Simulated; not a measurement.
# Cu2Tb4, PBE +U: a self-consistent calculation at fixed positions

Program: an electronic-structure code (development build), plane waves with its own PAW datasets. The cell is a known structure type with other elements put in, at an estimated volume. It was generated, and needn't be a real material.

## Input

Lengths are in Å, energies in eV and positions fractional. Keys for the starting density, mixing and convergence are left out.

```yaml
crystal:
  lattice:
    - [7.08415886, 0.0, 0.0]
    - [-1.77103922, 3.06753245, 0.0]
    - [0.0, 0.0, 6.09383939]
  atoms:
    - { symbol: Cu, position: [0.0, 0.0, 0.0], spin: 1.0 }
    - { symbol: Cu, position: [0.5, 0.0, 0.0], spin: 1.0 }
    - { symbol: Tb, position: [0.33335, 0.3333, 0.2628], spin: 6.0 }
    - { symbol: Tb, position: [0.83335, 0.3333, 0.2628], spin: 6.0 }
    - { symbol: Tb, position: [0.16665, 0.6667, 0.7372], spin: 6.0 }
    - { symbol: Tb, position: [0.66665, 0.6667, 0.7372], spin: 6.0 }
kpoints:
  mp_grid: { grid: [3, 6, 3], shift: [0.0, 0.0, 0.0] }
magnetization:
  spin_polarized: true
scf:
  occupations: { method: fermi_dirac }
hamiltonian:
  pseudopotentials: { kind: paw }
  xc: pbe
  hubbard:
    projectors: all-electron-ortho-atomic
    sites:
      - { species: Cu, l: d, u_eff: 2.99 }
      - { species: Tb, l: f, u_eff: 6.89 }
basis:
  ecutwfc: 420
```

## Result

- Free energy: -53020.5496 eV per cell, -8836.7583 eV per atom (its zero depends on the PAW datasets)
- Energy extrapolated to zero smearing: -53020.4300 eV per cell
- Valence electrons: 114
- k-points at the start of the run: 28 (the crystal's symmetry wasn't imposed)
- Spin: collinear
- Total spin moment of the cell: about 27.1 μB

Electrons near each atom are the smooth valence density's integral over a sphere (radii in Å: Cu 1.40, Tb 1.40). The spheres may overlap, only waves up to 11 Å⁻¹ are summed, and the values aren't ionic charges. The spin moments are the program's own, from other spheres that don't overlap.

| Atom | Electrons | Spin moment, μB |
|---|---|---|
| Cu 1 | 19.04 | 0.10 |
| Cu 2 | 19.04 | 0.10 |
| Tb 3 | 16.93 | 6.17 |
| Tb 4 | 16.93 | 6.17 |
| Tb 5 | 16.93 | 6.17 |
| Tb 6 | 16.93 | 6.17 |

Long-wave Fourier components of the smooth valence density, as its integral over the cell times exp(-iG·r), in electrons:

| h k l | d, Å | Re | Im |
|---|---|---|---|
| 0 0 1 | 6.094 | 30.2 | 0.00 |
| 0 1 0 | 3.067 | 6.22 | 0.00 |
| 2 0 0 | 3.067 | 6.22 | 0.00 |
| 2 -1 0 | 3.067 | 6.20 | 0.00 |
| 0 0 2 | 3.047 | -16.4 | 0.00 |
| 0 1 1 | 2.740 | -7.24 | 0.00 |
| 0 1 -1 | 2.740 | 66.2 | 0.00 |
| 2 0 1 | 2.740 | 66.3 | 0.00 |
| 2 0 -1 | 2.740 | -7.25 | 0.00 |
| 2 -1 1 | 2.740 | -7.23 | 0.00 |
| 2 -1 -1 | 2.740 | 66.2 | 0.00 |
| 0 1 2 | 2.162 | 45.2 | 0.00 |
| 0 1 -2 | 2.162 | 35.8 | 0.00 |
| 2 0 2 | 2.162 | 35.8 | 0.00 |

This state isn't known to be the ground state. An open f shell has many self-consistent states, and a run often ends in a higher one.
